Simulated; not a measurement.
# LiAl2O6ClN, PBE: a self-consistent calculation at fixed positions

Program: an electronic-structure code (development build), plane waves with its own PAW datasets. The cell is a crystal's, with a point defect. It was generated, and needn't be a real material.

## Input

Lengths are in Å, energies in eV and positions fractional. Keys for the starting density, mixing and convergence are left out.

```yaml
crystal:
  lattice:
    - [5.237356, 0.035842, -0.044633]
    - [-2.587637, 4.5208, -0.030141]
    - [-0.062632, -0.084999, 7.487158]
  atoms:
    - { symbol: Li, position: [0.00038, 0.989435, 0.999748] }
    - { symbol: Al, position: [0.326679, 0.656095, 0.00481] }
    - { symbol: Al, position: [0.664203, 0.327004, 0.996381] }
    - { symbol: O, position: [0.00492, 0.638462, 0.133733] }
    - { symbol: O, position: [0.376621, 0.372909, 0.134481] }
    - { symbol: O, position: [0.6227, 0.987136, 0.140407] }
    - { symbol: O, position: [0.361369, 0.012427, 0.87752] }
    - { symbol: O, position: [0.618502, 0.623432, 0.872305] }
    - { symbol: O, position: [0.995794, 0.376822, 0.865317] }
    - { symbol: Cl, position: [0.991601, 0.993094, 0.491775] }
    - { symbol: "N", position: [0.719161, 0.329286, 0.454486] }
kpoints:
  mp_grid: { grid: [4, 4, 3], shift: [0.5, 0.0, 0.0] }
magnetization:
  spin_polarized: false
scf:
  occupations: { method: gaussian, width: 0.1474 }
  lower_state_search: "off"
hamiltonian:
  pseudopotentials: { kind: paw }
  xc: pbe
total_charge: -1
basis:
  ecutwfc: 420
```

## Result

- Free energy: -6136.0489 eV per cell, -557.8226 eV per atom (its zero depends on the PAW datasets)
- Energy extrapolated to zero smearing: -6135.9284 eV per cell
- Valence electrons: 58
- k-points at the start of the run: 24
- Spin: not polarised

Electrons near each atom are the smooth valence density's integral over a sphere (radii in Å: Li 1.40, Al 1.40, O 0.95, Cl 1.28, N 1.02). The spheres may overlap, only waves up to 11 Å⁻¹ are summed, and the values aren't ionic charges.

| Atom | Electrons |
|---|---|
| Li 1 | 3.12 |
| Al 2 | 3.62 |
| Al 3 | 3.61 |
| O 4 | 5.54 |
| O 5 | 5.55 |
| O 6 | 5.52 |
| O 7 | 5.58 |
| O 8 | 5.57 |
| O 9 | 5.57 |
| Cl 10 | 5.90 |
| N 11 | 3.97 |

Long-wave Fourier components of the smooth valence density, as its integral over the cell times exp(-iG·r), in electrons:

| h k l | d, Å | Re | Im |
|---|---|---|---|
| 0 0 1 | 7.485 | 19.7 | -2.20 |
| 1 0 0 | 4.562 | 1.00 | 3.65 |
| 0 1 0 | 4.537 | -0.04 | -2.96 |
| 1 -1 0 | 4.510 | -0.43 | -3.26 |
| 1 0 -1 | 3.941 | -6.78 | -4.90 |
| 0 1 -1 | 3.920 | -4.40 | 3.66 |
| 1 -1 -1 | 3.868 | -2.33 | 0.68 |
| 1 -1 1 | 3.857 | -3.13 | 2.03 |
| 1 0 1 | 3.851 | -4.49 | -3.74 |
| 0 1 1 | 3.842 | -4.30 | 2.93 |
| 0 0 2 | 3.742 | 8.50 | 2.57 |
| 1 0 -2 | 2.931 | 5.78 | 2.06 |
| 0 1 -2 | 2.920 | 1.59 | -1.08 |
| 1 -1 -2 | 2.884 | 1.82 | -1.53 |

This state isn't known to be the ground state.
